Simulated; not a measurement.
# SnRb2I6, a composed functional: a self-consistent calculation at fixed positions

Program: an electronic-structure code (development build), plane waves with its own PAW datasets. The cell is a slab in vacuum. It was generated, and needn't be a real material.

## Input

Lengths are in Å, energies in eV and positions fractional. Keys for the starting density, mixing and convergence are left out.

```yaml
crystal:
  lattice:
    - [8.142331, 0.0, 0.0]
    - [-4.076565, -17.716479, 0.0]
    - [0.0, 0.0, 19.06912686]
  atoms:
    - { symbol: Sn, position: [0.271891, 0.675825, 0.55425332] }
    - { symbol: Rb, position: [0.542088, 0.210267, 0.44574668] }
    - { symbol: Rb, position: [0.69445, 0.522486, 0.52034148] }
    - { symbol: I, position: [0.528689, 0.697622, 0.44858991] }
    - { symbol: I, position: [0.183979, 0.016855, 0.52158905] }
    - { symbol: I, position: [0.708867, 0.019628, 0.51709158] }
    - { symbol: I, position: [0.045077, 0.702447, 0.45523972] }
    - { symbol: I, position: [0.032634, 0.201123, 0.45037893] }
    - { symbol: I, position: [0.201018, 0.522929, 0.5198973] }
kpoints:
  mp_grid: { grid: [3, 1, 1], shift: [0.0, 0.0, 0.0] }
magnetization:
  spin_polarized: false
scf:
  occupations: { method: gaussian, width: 0.2489 }
  lower_state_search: "off"
hamiltonian:
  pseudopotentials: { kind: paw }
  xc: { exchange: r2scan, correlation: pbe }
efield:
  axis: 3
  dipole_correction: true
basis:
  ecutwfc: 500
```

## Result

- Free energy: -57763.5593 eV per cell, -6418.1733 eV per atom (its zero depends on the PAW datasets)
- Energy extrapolated to zero smearing: -57763.4174 eV per cell
- Valence electrons: 134
- k-points at the start of the run: 2
- Spin: not polarised

Electrons near each atom are the smooth valence density's integral over a sphere (radii in Å: Sn 1.40, Rb 1.40, I 1.40). The spheres may overlap, only waves up to 11 Å⁻¹ are summed, and the values aren't ionic charges.

| Atom | Electrons |
|---|---|
| Sn 1 | 12.10 |
| Rb 2 | 7.43 |
| Rb 3 | 7.44 |
| I 4 | 15.09 |
| I 5 | 14.93 |
| I 6 | 14.93 |
| I 7 | 15.11 |
| I 8 | 15.02 |
| I 9 | 15.14 |

Long-wave Fourier components of the smooth valence density, as its integral over the cell times exp(-iG·r), in electrons:

| h k l | d, Å | Re | Im |
|---|---|---|---|
| 0 0 1 | 19.069 | -128 | -6.21 |
| 0 1 0 | 17.716 | -0.75 | 19.8 |
| 0 1 1 | 12.979 | -1.73 | -18.8 |
| 0 1 -1 | 12.979 | 2.40 | -18.3 |
| 0 0 2 | 9.535 | 110 | 10.8 |
| 0 2 0 | 8.858 | 0.48 | -56.1 |
| 0 1 2 | 8.396 | 4.30 | 15.5 |
| 0 1 -2 | 8.396 | -2.71 | 15.0 |
| 0 2 1 | 8.034 | -7.11 | 70.8 |
| 0 2 -1 | 8.034 | 1.82 | 35.3 |
| 1 -1 0 | 7.936 | -8.62 | 23.8 |
| 1 0 0 | 7.935 | 10.9 | -22.6 |
| 1 -1 1 | 7.327 | 7.88 | -27.1 |
| 1 -1 -1 | 7.327 | 8.35 | -17.9 |

This state isn't known to be the ground state.
